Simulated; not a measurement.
# Cd2Cl2O2H2Cu2Y2Si2, PBEsol: a self-consistent calculation at fixed positions

Program: an electronic-structure code (development build), plane waves with its own PAW datasets. The cell is a stack of two films. It was generated, and needn't be a real material.

## Input

Lengths are in Å, energies in eV and positions fractional. Keys for the starting density, mixing and convergence are left out.

```yaml
crystal:
  lattice:
    - [9.152104, 0.106344, -0.067287]
    - [-0.046858, -3.953397, 0.113779]
    - [-0.056071, -0.215176, 7.30724]
  atoms:
    - { symbol: Cd, position: [0.009438, 0.354922, 0.077172] }
    - { symbol: Cd, position: [0.510756, 0.876353, 0.235356] }
    - { symbol: Cl, position: [0.34592, 0.360224, 0.079674] }
    - { symbol: Cl, position: [0.847972, 0.860662, 0.23131] }
    - { symbol: O, position: [0.110593, 0.362975, 0.388193] }
    - { symbol: O, position: [0.607365, 0.356671, 0.387647] }
    - { symbol: H, position: [0.009151, 0.365389, 0.38969] }
    - { symbol: H, position: [0.508834, 0.351757, 0.391529] }
    - { symbol: Cu, position: [0.454605, 0.978887, 0.560486] }
    - { symbol: Cu, position: [0.952283, 0.488357, 0.705159] }
    - { symbol: "Y", position: [0.201154, 0.989639, 0.849779] }
    - { symbol: "Y", position: [0.703194, 0.986826, 0.848803] }
    - { symbol: Si, position: [0.954845, 0.977899, 0.55746] }
    - { symbol: Si, position: [0.453296, 0.483242, 0.700762] }
kpoints:
  mp_grid: { grid: [2, 5, 3], shift: [0.5, 0.0, 0.5] }
magnetization:
  spin_polarized: false
scf:
  occupations: { method: fermi_dirac }
  lower_state_search: "off"
hamiltonian:
  pseudopotentials: { kind: paw }
  xc: pbesol
basis:
  ecutwfc: 420
```

## Result

- Free energy: -41650.7176 eV per cell, -2975.0513 eV per atom (its zero depends on the PAW datasets)
- Energy extrapolated to zero smearing: -41650.5944 eV per cell
- Valence electrons: 136
- k-points at the start of the run: 15
- Spin: not polarised

Electrons near each atom are the smooth valence density's integral over a sphere (radii in Å: Cd 1.40, Cl 1.28, O 0.95, H 0.66, Cu 1.40, Y 1.40, Si 1.40). The spheres may overlap, only waves up to 11 Å⁻¹ are summed, and the values aren't ionic charges.

| Atom | Electrons |
|---|---|
| Cd 1 | 18.74 |
| Cd 2 | 18.74 |
| Cl 3 | 6.22 |
| Cl 4 | 6.17 |
| O 5 | 5.71 |
| O 6 | 5.77 |
| H 7 | 1.21 |
| H 8 | 1.30 |
| Cu 9 | 18.80 |
| Cu 10 | 18.69 |
| Y 11 | 8.82 |
| Y 12 | 8.70 |
| Si 13 | 3.26 |
| Si 14 | 3.33 |

Long-wave Fourier components of the smooth valence density, as its integral over the cell times exp(-iG·r), in electrons:

| h k l | d, Å | Re | Im |
|---|---|---|---|
| 1 0 0 | 9.149 | 0.05 | 0.25 |
| 0 0 1 | 7.298 | -0.95 | -1.20 |
| 1 0 -1 | 5.745 | 20.6 | -17.7 |
| 1 0 1 | 5.667 | 21.2 | 14.2 |
| 2 0 0 | 4.575 | 52.2 | 7.26 |
| 0 1 0 | 3.948 | 7.28 | -8.34 |
| 2 0 -1 | 3.901 | -3.02 | 5.32 |
| 2 0 1 | 3.852 | -23.7 | -17.1 |
| 1 -1 0 | 3.655 | -37.3 | 19.1 |
| 0 0 2 | 3.649 | -12.6 | -18.0 |
| 1 1 0 | 3.595 | -49.5 | -23.2 |
| 0 1 1 | 3.559 | -6.74 | -10.1 |
| 1 0 -2 | 3.406 | 1.02 | -7.29 |
| 0 1 -1 | 3.391 | -8.00 | -3.16 |

This state isn't known to be the ground state.
